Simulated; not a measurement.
# O2Ho2S, revPBE: a self-consistent calculation at fixed positions

Program: an electronic-structure code (development build), plane waves with its own PAW datasets. The cell is a known structure type with other elements put in, at an estimated volume. It was generated, and needn't be a real material.

## Input

Lengths are in Å, energies in eV and positions fractional. Keys for the starting density, mixing and convergence are left out.

```yaml
crystal:
  lattice:
    - [3.691828, 0.0, 0.0]
    - [-1.845914, 3.197218, 0.0]
    - [0.0, 0.0, 6.56131]
  atoms:
    - { symbol: O, position: [0.3333, 0.6667, 0.62] }
    - { symbol: O, position: [0.6667, 0.3333, 0.38] }
    - { symbol: Ho, position: [0.3333, 0.6667, 0.29] }
    - { symbol: Ho, position: [0.6667, 0.3333, 0.71] }
    - { symbol: S, position: [0.0, 0.0, 0.0] }
kpoints:
  mp_grid: { grid: [6, 6, 3], shift: [0.0, 0.0, 0.5] }
magnetization:
  spin_polarized: false
scf:
  occupations: { method: fermi_dirac }
  lower_state_search: "off"
hamiltonian:
  pseudopotentials: { kind: paw }
  xc: revpbe
basis:
  ecutwfc: 420
```

## Result

- Free energy: -24700.6388 eV per cell, -4940.1278 eV per atom (its zero depends on the PAW datasets)
- Energy extrapolated to zero smearing: -24700.0521 eV per cell
- Valence electrons: 60
- k-points at the start of the run: 34
- Spin: not polarised

Electrons near each atom are the smooth valence density's integral over a sphere (radii in Å: O 0.95, Ho 1.40, S 1.32). The spheres may overlap, only waves up to 11 Å⁻¹ are summed, and the values aren't ionic charges.

| Atom | Electrons |
|---|---|
| O 1 | 5.76 |
| O 2 | 5.76 |
| Ho 3 | 19.19 |
| Ho 4 | 19.19 |
| S 5 | 5.40 |

Long-wave Fourier components of the smooth valence density, as its integral over the cell times exp(-iG·r), in electrons:

| h k l | d, Å | Re | Im |
|---|---|---|---|
| 0 0 1 | 6.561 | -12.5 | 0.00 |
| 0 0 2 | 3.281 | -21.5 | 0.00 |
| 0 1 0 | 3.197 | -15.9 | 0.00 |
| 1 0 0 | 3.197 | -15.9 | 0.00 |
| 1 -1 0 | 3.197 | -16.0 | 0.00 |
| 0 1 1 | 2.874 | 25.8 | 0.00 |
| 0 1 -1 | 2.874 | -7.82 | 0.00 |
| 1 0 1 | 2.874 | -7.82 | 0.00 |
| 1 0 -1 | 2.874 | 25.8 | 0.00 |
| 1 -1 1 | 2.874 | 25.8 | 0.00 |
| 1 -1 -1 | 2.874 | -7.81 | 0.00 |
| 0 1 2 | 2.290 | 7.82 | 0.00 |
| 0 1 -2 | 2.290 | 13.5 | 0.00 |
| 1 0 2 | 2.290 | 13.5 | 0.00 |

This state isn't known to be the ground state.
